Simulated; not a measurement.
# TlH3, PBE: a self-consistent calculation at fixed positions

Program: an electronic-structure code (development build), plane waves with its own PAW datasets. The cell is a known structure type with other elements put in, at an estimated volume. It was generated, and needn't be a real material.

## Input

Lengths are in Å, energies in eV and positions fractional. Keys for the starting density, mixing and convergence are left out.

```yaml
crystal:
  lattice:
    - [3.716319, 0.0, 0.0]
    - [0.0, 3.716319, 0.0]
    - [0.0, 0.0, 3.716319]
  atoms:
    - { symbol: Tl, position: [0.0, 0.0, 0.0] }
    - { symbol: H, position: [0.0, 0.5, 0.5] }
    - { symbol: H, position: [0.5, 0.0, 0.5] }
    - { symbol: H, position: [0.5, 0.5, 0.0] }
kpoints:
  mp_grid: { grid: [5, 5, 5], shift: [0.5, 0.5, 0.5] }
magnetization:
  spin_polarized: false
scf:
  occupations: { method: gaussian, width: 0.0217 }
  lower_state_search: "off"
hamiltonian:
  pseudopotentials: { kind: paw }
  xc: pbe
basis:
  ecutwfc: 420
```

## Result

- Free energy: -11487.3365 eV per cell, -2871.8341 eV per atom (its zero depends on the PAW datasets)
- Energy extrapolated to zero smearing: -11487.3356 eV per cell
- Valence electrons: 16
- k-points at the start of the run: 10
- Spin: not polarised

Electrons near each atom are the smooth valence density's integral over a sphere (radii in Å: Tl 1.40, H 0.66). The spheres may overlap, only waves up to 11 Å⁻¹ are summed, and the values aren't ionic charges.

| Atom | Electrons |
|---|---|
| Tl 1 | 11.12 |
| H 2 | 0.48 |
| H 3 | 0.48 |
| H 4 | 0.48 |

Long-wave Fourier components of the smooth valence density, as its integral over the cell times exp(-iG·r), in electrons:

| h k l | d, Å | Re | Im |
|---|---|---|---|
| 0 0 1 | 3.716 | 7.58 | 0.00 |
| 0 1 0 | 3.716 | 7.58 | 0.00 |
| 1 0 0 | 3.716 | 7.58 | 0.00 |
| 0 1 1 | 2.628 | 5.38 | 0.00 |
| 0 1 -1 | 2.628 | 5.38 | 0.00 |
| 1 0 1 | 2.628 | 5.38 | 0.00 |
| 1 0 -1 | 2.628 | 5.38 | 0.00 |
| 1 1 0 | 2.628 | 5.38 | 0.00 |
| 1 -1 0 | 2.628 | 5.38 | 0.00 |
| 1 1 1 | 2.146 | 5.58 | 0.00 |
| 1 1 -1 | 2.146 | 5.58 | 0.00 |
| 1 -1 1 | 2.146 | 5.58 | 0.00 |
| 1 -1 -1 | 2.146 | 5.58 | 0.00 |
| 0 0 2 | 1.858 | 4.21 | 0.00 |

This state isn't known to be the ground state.
